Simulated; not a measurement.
# Sr2F2Bi2S4, PBE: a self-consistent calculation at fixed positions

Program: an electronic-structure code (development build), plane waves with its own PAW datasets. The cell is strained, with displaced atoms. It was generated, and needn't be a real material.

## Input

Lengths are in Å, energies in eV and positions fractional. Keys for the starting density, mixing and convergence are left out.

```yaml
crystal:
  lattice:
    - [4.152817, 0.000758, 0.017793]
    - [0.000758, 4.168247, -0.000934]
    - [0.060259, -0.003162, 14.13022]
  atoms:
    - { symbol: Sr, position: [0.181311, 0.186703, 0.092388] }
    - { symbol: Sr, position: [0.788096, 0.765939, 0.889279] }
    - { symbol: F, position: [0.780191, 0.219387, 0.010269] }
    - { symbol: F, position: [0.259115, 0.755256, 0.002992] }
    - { symbol: Bi, position: [0.271081, 0.311733, 0.628702] }
    - { symbol: Bi, position: [0.710859, 0.71088, 0.387049] }
    - { symbol: S, position: [0.267372, 0.282651, 0.371771] }
    - { symbol: S, position: [0.782166, 0.870979, 0.631422] }
    - { symbol: S, position: [0.281428, 0.259263, 0.82125] }
    - { symbol: S, position: [0.719022, 0.706962, 0.189432] }
kpoints:
  mp_grid: { grid: [4, 4, 2], shift: [0.0, 0.0, 0.5] }
magnetization:
  spin_polarized: false
scf:
  occupations: { method: fermi_dirac }
  lower_state_search: "off"
hamiltonian:
  pseudopotentials: { kind: paw }
  xc: pbe
basis:
  ecutwfc: 420
```

## Result

- Free energy: -37117.1575 eV per cell, -3711.7157 eV per atom (its zero depends on the PAW datasets)
- Energy extrapolated to zero smearing: -37117.1268 eV per cell
- Valence electrons: 88
- k-points at the start of the run: 16
- Spin: not polarised

Electrons near each atom are the smooth valence density's integral over a sphere (radii in Å: Sr 1.40, F 0.96, Bi 1.40, S 1.32). The spheres may overlap, only waves up to 11 Å⁻¹ are summed, and the values aren't ionic charges.

| Atom | Electrons |
|---|---|
| Sr 1 | 8.25 |
| Sr 2 | 7.99 |
| F 3 | 6.76 |
| F 4 | 6.73 |
| Bi 5 | 12.59 |
| Bi 6 | 12.61 |
| S 7 | 5.20 |
| S 8 | 5.19 |
| S 9 | 5.26 |
| S 10 | 5.16 |

Long-wave Fourier components of the smooth valence density, as the integral over the cell of the density times exp(-iG·r), in electrons:

| h k l | d, Å | Re | Im |
|---|---|---|---|
| 0 0 1 | 14.130 | 5.03 | 1.23 |
| 0 0 2 | 7.065 | 11.8 | -0.27 |
| 0 0 3 | 4.710 | 20.5 | -3.90 |
| 0 1 0 | 4.168 | -1.23 | -0.18 |
| 1 0 0 | 4.153 | -0.08 | -0.05 |
| 0 1 -1 | 3.998 | -1.38 | -1.64 |
| 0 1 1 | 3.997 | 14.5 | 0.62 |
| 1 0 1 | 3.993 | 14.3 | 0.04 |
| 1 0 -1 | 3.975 | -2.34 | -1.87 |
| 1 0 2 | 3.594 | -13.2 | -3.04 |
| 0 1 -2 | 3.591 | 20.2 | 3.48 |
| 0 1 2 | 3.589 | -14.6 | -2.42 |
| 1 0 -2 | 3.567 | 18.3 | 3.21 |
| 0 0 4 | 3.533 | -22.0 | -0.21 |

This state isn't known to be the ground state.
